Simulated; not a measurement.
# V6Ge2, a composed functional: a self-consistent calculation at fixed positions

Program: an electronic-structure code (development build), plane waves with its own PAW datasets. The cell is a known structure type with other elements put in, at an estimated volume. It was generated, and needn't be a real material.

## Input

Lengths are in Å, energies in eV and positions fractional. Keys for the starting density, mixing and convergence are left out.

```yaml
crystal:
  lattice:
    - [4.867097, 0.0, 0.0]
    - [0.0, 4.867097, 0.0]
    - [0.0, 0.0, 4.867097]
  atoms:
    - { symbol: V, position: [0.25, 0.0, 0.5] }
    - { symbol: V, position: [0.5, 0.75, 0.0] }
    - { symbol: V, position: [0.75, 0.0, 0.5] }
    - { symbol: V, position: [0.5, 0.25, 0.0] }
    - { symbol: V, position: [0.0, 0.5, 0.75] }
    - { symbol: V, position: [0.0, 0.5, 0.25] }
    - { symbol: Ge, position: [0.0, 0.0, 0.0] }
    - { symbol: Ge, position: [0.5, 0.5, 0.5] }
kpoints:
  mp_grid: { grid: [2, 2, 2], shift: [0, 0, 0] }
magnetization:
  spin_polarized: false
scf:
  occupations: { method: methfessel_paxton, width: 0.0585 }
hamiltonian:
  pseudopotentials: { kind: paw }
  xc:
    exchange: pbe
    correlation: pbe
    exx: { coeff: 0.366, omega: 0.144 }
basis:
  ecutwfc: 420
```

## Result

The hybrid ran on the mesh above. Its free energy and density were then corrected to a 4×4×4 mesh, by adding the change that a PBE run showed between the two meshes.

- Free energy: -26057.3981 eV per cell, -3257.1748 eV per atom (its zero depends on the PAW datasets)
- Valence electrons: 106
- k-points at the start of the run: 4
- Spin: not polarised

Electrons near each atom are the smooth valence density's integral over a sphere (radii in Å: V 1.40, Ge 1.40). The spheres may overlap, only waves up to 11 Å⁻¹ are summed, and the values aren't ionic charges.

| Atom | Electrons |
|---|---|
| V 1 | 12.34 |
| V 2 | 12.34 |
| V 3 | 12.34 |
| V 4 | 12.34 |
| V 5 | 12.34 |
| V 6 | 12.34 |
| Ge 7 | 13.28 |
| Ge 8 | 13.28 |

Long-wave Fourier components of the smooth valence density, as its integral over the cell times exp(-iG·r), in electrons:

| h k l | d, Å | Re | Im |
|---|---|---|---|
| 0 1 1 | 3.442 | 2.52 | 0.00 |
| 0 1 -1 | 3.442 | 2.52 | 0.00 |
| 1 0 1 | 3.442 | 2.52 | 0.00 |
| 1 0 -1 | 3.442 | 2.52 | 0.00 |
| 1 1 0 | 3.442 | 2.52 | 0.00 |
| 1 -1 0 | 3.442 | 2.52 | 0.00 |
| 0 0 2 | 2.433 | 31.0 | 0.00 |
| 0 2 0 | 2.433 | 31.0 | 0.00 |
| 2 0 0 | 2.433 | 31.0 | 0.00 |
| 0 1 2 | 2.177 | 24.5 | 0.00 |
| 0 1 -2 | 2.177 | 24.5 | 0.00 |
| 0 2 1 | 2.177 | -24.5 | 0.00 |
| 0 2 -1 | 2.177 | -24.5 | 0.00 |
| 1 0 2 | 2.177 | -24.5 | 0.00 |

This state isn't known to be the ground state.
